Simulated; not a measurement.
# Cs, PBE: a self-consistent calculation at fixed positions

Program: an electronic-structure code (development build), plane waves with its own PAW datasets. The system is an isolated atom, molecule or cluster in a periodic box.

## Input

Lengths are in Å, energies in eV and positions fractional. Keys for the starting density, mixing and convergence are left out.

```yaml
crystal:
  lattice:
    - [6.1704, 0.0, 0.0]
    - [0.0, 8.246045, 0.0]
    - [0.0, 0.0, 6.399667]
  atoms:
    - { symbol: Cs, position: [0.433833, 0.617678, 0.423699] }
kpoints:
  mp_grid: { grid: [1, 1, 1], shift: [0.0, 0.0, 0.0] }
magnetization:
  spin_polarized: false
scf:
  occupations: { method: fermi_dirac }
  lower_state_search: "off"
hamiltonian:
  pseudopotentials: { kind: paw }
  xc: pbe
basis:
  ecutwfc: 420
```

## Result

- Free energy: -5670.9717 eV per cell, -5670.9717 eV per atom (its zero depends on the PAW datasets)
- Energy extrapolated to zero smearing: -5670.9023 eV per cell
- Valence electrons: 9
- k-points at the start of the run: 1
- Spin: not polarised

Electrons near each atom are the smooth valence density's integral over a sphere (radii in Å: Cs 1.40). The spheres may overlap, only waves up to 11 Å⁻¹ are summed, and the values aren't ionic charges.

| Atom | Electrons |
|---|---|
| Cs 1 | 6.65 |

Long-wave Fourier components of the smooth valence density, as its integral over the cell times exp(-iG·r), in electrons:

| h k l | d, Å | Re | Im |
|---|---|---|---|
| 0 1 0 | 8.246 | -5.47 | 4.99 |
| 0 0 1 | 6.400 | -5.80 | -3.02 |
| 1 0 0 | 6.170 | -5.86 | -2.59 |
| 0 1 1 | 5.056 | 5.54 | -1.47 |
| 0 1 -1 | 5.056 | 1.98 | -5.38 |
| 1 1 0 | 4.940 | 5.33 | -1.79 |
| 1 -1 0 | 4.940 | 2.27 | 5.15 |
| 1 0 1 | 4.442 | 3.22 | 4.02 |
| 1 0 -1 | 4.442 | 5.14 | -0.33 |
| 0 2 0 | 4.123 | 0.45 | -4.85 |
| 1 1 1 | 3.911 | -4.48 | -0.70 |
| 1 1 -1 | 3.911 | -3.15 | 3.26 |
| 1 -1 1 | 3.911 | 0.29 | -4.53 |
| 1 -1 -1 | 3.911 | -3.54 | -2.84 |

This state isn't known to be the ground state.
